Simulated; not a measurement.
# Cl2O2Mn2, r2SCAN +U: a self-consistent calculation at fixed positions

Program: an electronic-structure code (development build), plane waves with its own PAW datasets. The cell is a known structure type with other elements put in, then strained and with its atoms displaced. It was generated, and needn't be a real material.

## Input

Lengths are in Å, energies in eV and positions fractional. Keys for the starting density, mixing and convergence are left out.

```yaml
crystal:
  lattice:
    - [3.624723, 0.001717, -0.033082]
    - [0.001717, 3.569262, -0.012179]
    - [-0.056074, -0.020643, 6.070779]
  atoms:
    - { symbol: Cl, position: [0.0001, 0.509252, 0.62811] }
    - { symbol: Cl, position: [0.497638, 0.001575, 0.361953] }
    - { symbol: O, position: [0.996812, 0.995958, 0.995072] }
    - { symbol: O, position: [0.512753, 0.489415, 0.001704] }
    - { symbol: Mn, position: [0.99138, 0.501028, 0.187347], spin: 4.5 }
    - { symbol: Mn, position: [0.479443, 0.002531, 0.808003], spin: -4.5 }
kpoints:
  mp_grid: { grid: [5, 5, 3], shift: [0.0, 0.0, 0.0] }
magnetization:
  spin_polarized: true
scf:
  occupations: { method: fermi_dirac }
hamiltonian:
  pseudopotentials: { kind: paw }
  xc: r2scan
  hubbard:
    projectors: all-electron-ortho-atomic
    sites: [{ species: Mn, l: d, u_eff: 2.83 }]
basis:
  ecutwfc: 500
```

## Result

- Free energy: -11112.8735 eV per cell, -1852.1456 eV per atom (its zero depends on the PAW datasets)
- Energy extrapolated to zero smearing: -11112.8319 eV per cell
- Valence electrons: 56
- k-points at the start of the run: 38
- Spin: collinear
- Total spin moment of the cell: about -8.0 μB

Electrons near each atom are the smooth valence density's integral over a sphere (radii in Å: Cl 1.28, O 0.95, Mn 1.40). The spheres may overlap, only waves up to 11 Å⁻¹ are summed, and the values aren't ionic charges. The spin moments are the program's own, from other spheres that don't overlap.

| Atom | Electrons | Spin moment, μB |
|---|---|---|
| Cl 1 | 6.31 | 0.03 |
| Cl 2 | 6.31 | 0.04 |
| O 3 | 5.61 | 0.50 |
| O 4 | 5.61 | 0.50 |
| Mn 5 | 14.05 | -3.95 |
| Mn 6 | 14.02 | -4.00 |

Long-wave Fourier components of the smooth valence density, as its integral over the cell times exp(-iG·r), in electrons:

| h k l | d, Å | Re | Im |
|---|---|---|---|
| 0 0 1 | 6.070 | 13.1 | 0.01 |
| 1 0 0 | 3.624 | 0.09 | -0.42 |
| 0 1 0 | 3.569 | 0.02 | -0.10 |
| 1 0 -1 | 3.137 | -1.60 | 13.9 |
| 1 0 1 | 3.087 | 1.88 | -13.3 |
| 0 1 -1 | 3.086 | -0.13 | -14.4 |
| 0 1 1 | 3.068 | -0.08 | 13.7 |
| 0 0 2 | 3.035 | -6.67 | -0.30 |
| 1 1 0 | 2.544 | -15.8 | -1.22 |
| 1 -1 0 | 2.542 | -15.8 | -2.72 |
| 1 1 -1 | 2.361 | 3.50 | -0.61 |
| 1 -1 -1 | 2.351 | 3.15 | -1.24 |
| 1 0 -2 | 2.348 | -0.50 | 17.0 |
| 1 -1 1 | 2.338 | 4.56 | -0.94 |

This state isn't known to be the ground state.
